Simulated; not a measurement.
# GaP, PBE: a self-consistent calculation at fixed positions

Program: an electronic-structure code (development build), plane waves with its own PAW datasets. The cell is strained, with displaced atoms. It was generated, and needn't be a real material.

## Input

Lengths are in Å, energies in eV and positions fractional. Keys for the starting density, mixing and convergence are left out.

```yaml
crystal:
  lattice:
    - [0.002245, 2.775016, 2.773186]
    - [2.769562, 0.001458, 2.773973]
    - [2.776912, 2.783153, -0.005892]
  atoms:
    - { symbol: Ga, position: [0.056858, 0.985305, 0.96163] }
    - { symbol: P, position: [0.243018, 0.277424, 0.228721] }
kpoints:
  mp_grid: { grid: [6, 6, 6], shift: [0.5, 0.5, 0.0] }
magnetization:
  spin_polarized: false
scf:
  occupations: { method: cold, width: 0.0713 }
  lower_state_search: "off"
hamiltonian:
  pseudopotentials: { kind: paw }
  xc: pbe
basis:
  ecutwfc: 420
```

## Result

- Free energy: -4539.3813 eV per cell, -2269.6907 eV per atom (its zero depends on the PAW datasets)
- Energy extrapolated to zero smearing: -4539.3813 eV per cell
- Valence electrons: 18
- k-points at the start of the run: 108
- Spin: not polarised

Electrons near each atom are the smooth valence density's integral over a sphere (radii in Å: Ga 1.40, P 1.39). The spheres may overlap, only waves up to 11 Å⁻¹ are summed, and the values aren't ionic charges.

| Atom | Electrons |
|---|---|
| Ga 1 | 12.16 |
| P 2 | 4.62 |

Long-wave Fourier components of the smooth valence density, as its integral over the cell times exp(-iG·r), in electrons:

| h k l | d, Å | Re | Im |
|---|---|---|---|
| 0 0 1 | 3.213 | 9.40 | 0.15 |
| 1 1 1 | 3.204 | 9.36 | 1.86 |
| 0 1 0 | 3.202 | 8.97 | -1.21 |
| 1 0 0 | 3.201 | 8.85 | -5.31 |
| 1 0 1 | 2.778 | 7.16 | -1.27 |
| 1 1 0 | 2.776 | 6.90 | -2.08 |
| 0 1 1 | 2.772 | 6.71 | 2.89 |
| 0 1 -1 | 1.966 | 6.97 | -1.08 |
| 1 1 2 | 1.966 | 6.92 | 1.51 |
| 1 0 -1 | 1.964 | 5.91 | -3.91 |
| 2 1 1 | 1.962 | 6.62 | -2.56 |
| 1 2 1 | 1.960 | 7.02 | 0.44 |
| 1 -1 0 | 1.959 | 6.39 | -2.95 |
| 1 0 2 | 1.678 | 5.89 | 0.59 |

This state isn't known to be the ground state.
